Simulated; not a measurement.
# Cd2P2S6, r2SCAN: a self-consistent calculation at fixed positions

Program: an electronic-structure code (development build), plane waves with its own PAW datasets. The cell is disordered. It was generated, and needn't be a real material.

## Input

Lengths are in Å, energies in eV and positions fractional. Keys for the starting density, mixing and convergence are left out.

```yaml
crystal:
  lattice:
    - [6.174518, -1.573048, 0.714753]
    - [0.112508, 6.342244, 0.415786]
    - [0.028982, 0.758062, 6.059405]
  atoms:
    - { symbol: Cd, position: [0.556728, 0.552564, 0.243908] }
    - { symbol: Cd, position: [0.026775, 0.500966, 0.418499] }
    - { symbol: P, position: [0.494503, 0.970593, 0.938349] }
    - { symbol: P, position: [0.090169, 0.570617, 0.902762] }
    - { symbol: S, position: [0.062108, 0.035553, 0.626805] }
    - { symbol: S, position: [0.375405, 0.349028, 0.733983] }
    - { symbol: S, position: [0.393861, 0.832548, 0.545754] }
    - { symbol: S, position: [0.772719, 0.035352, 0.259335] }
    - { symbol: S, position: [0.218697, 0.155776, 0.176392] }
    - { symbol: S, position: [0.724024, 0.677323, 0.742957] }
kpoints:
  mp_grid: { grid: [3, 3, 3], shift: [0.5, 0.5, 0.5] }
magnetization:
  spin_polarized: false
scf:
  occupations: { method: fermi_dirac, width: 0.0129 }
  lower_state_search: "off"
hamiltonian:
  pseudopotentials: { kind: paw }
  xc: r2scan
basis:
  ecutwfc: 500
```

## Result

- Free energy: -23481.4048 eV per cell, -2348.1405 eV per atom (its zero depends on the PAW datasets)
- Energy extrapolated to zero smearing: -23481.4025 eV per cell
- Valence electrons: 86
- k-points at the start of the run: 14
- Spin: not polarised

Electrons near each atom are the smooth valence density's integral over a sphere (radii in Å: Cd 1.40, P 1.39, S 1.32). The spheres may overlap, only waves up to 11 Å⁻¹ are summed, and the values aren't ionic charges.

| Atom | Electrons |
|---|---|
| Cd 1 | 18.44 |
| Cd 2 | 18.46 |
| P 3 | 3.79 |
| P 4 | 3.85 |
| S 5 | 4.93 |
| S 6 | 4.98 |
| S 7 | 4.98 |
| S 8 | 4.94 |
| S 9 | 4.94 |
| S 10 | 4.98 |

Long-wave Fourier components of the smooth valence density, as the integral over the cell of the density times exp(-iG·r), in electrons:

| h k l | d, Å | Re | Im |
|---|---|---|---|
| 1 0 0 | 6.199 | -1.61 | -2.35 |
| 0 1 0 | 6.058 | -24.6 | 6.63 |
| 0 0 1 | 5.944 | -15.0 | -17.6 |
| 1 -1 0 | 4.975 | 6.09 | 4.83 |
| 0 1 1 | 4.784 | 10.3 | 13.9 |
| 1 0 1 | 4.605 | -7.78 | 7.50 |
| 1 0 -1 | 4.033 | -19.7 | -1.95 |
| 1 -1 -1 | 3.953 | 6.64 | 1.35 |
| 1 1 0 | 3.888 | -8.36 | -8.77 |
| 0 1 -1 | 3.852 | 9.91 | -17.8 |
| 1 -1 1 | 3.691 | 15.3 | -7.54 |
| 1 1 1 | 3.641 | -0.17 | -4.60 |
| 2 0 0 | 3.100 | 20.6 | -12.6 |
| 2 -1 0 | 3.077 | -25.4 | 8.54 |

This state isn't known to be the ground state.
